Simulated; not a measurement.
# B3NaBa4N6, PBE: a self-consistent calculation at fixed positions

Program: an electronic-structure code (development build), plane waves with its own PAW datasets. The cell is strained, with displaced atoms. It was generated, and needn't be a real material.

## Input

Lengths are in Å, energies in eV and positions fractional. Keys for the starting density, mixing and convergence are left out.

```yaml
crystal:
  lattice:
    - [-3.914432, 4.128416, 4.058766]
    - [3.968028, -4.02962, 4.013566]
    - [3.875983, 3.991171, -3.959971]
  atoms:
    - { symbol: B, position: [0.993506, 0.492289, 0.499384] }
    - { symbol: B, position: [0.511925, 0.010475, 0.508208] }
    - { symbol: B, position: [0.497466, 0.497294, 0.009767] }
    - { symbol: Na, position: [0.999344, 0.999704, 0.999193] }
    - { symbol: Ba, position: [0.508102, 0.499434, 0.499902] }
    - { symbol: Ba, position: [0.509373, 0.00046, 0.990806] }
    - { symbol: Ba, position: [0.004943, 0.002976, 0.497705] }
    - { symbol: Ba, position: [0.000472, 0.496695, 0.004674] }
    - { symbol: "N", position: [0.000616, 0.334363, 0.326272] }
    - { symbol: "N", position: [0.333247, 0.999952, 0.333267] }
    - { symbol: "N", position: [0.013487, 0.678286, 0.677106] }
    - { symbol: "N", position: [0.668468, 0.997768, 0.666541] }
    - { symbol: "N", position: [0.331468, 0.32978, 0.997518] }
    - { symbol: "N", position: [0.665136, 0.669081, 0.995261] }
kpoints:
  mp_grid: { grid: [3, 3, 3], shift: [0.5, 0.0, 0.5] }
magnetization:
  spin_polarized: false
scf:
  occupations: { method: fermi_dirac }
  lower_state_search: "off"
hamiltonian:
  pseudopotentials: { kind: paw }
  xc: pbe
basis:
  ecutwfc: 420
```

## Result

- Free energy: -28069.7083 eV per cell, -2004.9792 eV per atom (its zero depends on the PAW datasets)
- Energy extrapolated to zero smearing: -28069.7083 eV per cell
- Valence electrons: 88
- k-points at the start of the run: 14
- Spin: not polarised

Electrons near each atom are the smooth valence density's integral over a sphere (radii in Å: B 1.15, Na 1.40, Ba 1.40, N 1.02). The spheres may overlap, only waves up to 11 Å⁻¹ are summed, and the values aren't ionic charges.

| Atom | Electrons |
|---|---|
| B 1 | 4.42 |
| B 2 | 4.26 |
| B 3 | 4.27 |
| Na 4 | 8.30 |
| Ba 5 | 7.38 |
| Ba 6 | 7.39 |
| Ba 7 | 7.38 |
| Ba 8 | 7.38 |
| N 9 | 5.07 |
| N 10 | 4.97 |
| N 11 | 5.02 |
| N 12 | 5.07 |
| N 13 | 5.10 |
| N 14 | 4.94 |

Long-wave Fourier components of the smooth valence density, as the integral over the cell of the density times exp(-iG·r), in electrons:

| h k l | d, Å | Re | Im |
|---|---|---|---|
| 1 0 0 | 5.795 | 5.83 | 0.36 |
| 1 -1 0 | 5.668 | 5.79 | 0.27 |
| 0 1 0 | 5.663 | 6.20 | -0.36 |
| 0 1 -1 | 5.654 | 6.03 | -0.78 |
| 0 0 1 | 5.613 | 6.20 | 0.35 |
| 1 0 -1 | 5.587 | 5.98 | 0.79 |
| 1 -1 1 | 4.059 | 4.39 | 0.56 |
| 1 1 -1 | 4.035 | 4.36 | 0.55 |
| 1 -1 -1 | 3.922 | 4.43 | 0.85 |
| 2 -1 0 | 3.322 | -6.75 | -0.06 |
| 1 1 0 | 3.318 | -5.79 | 0.20 |
| 1 0 1 | 3.315 | -5.61 | -0.34 |
| 2 0 -1 | 3.299 | -6.28 | 0.69 |
| 1 -2 1 | 3.283 | -6.12 | -0.52 |

This state isn't known to be the ground state.
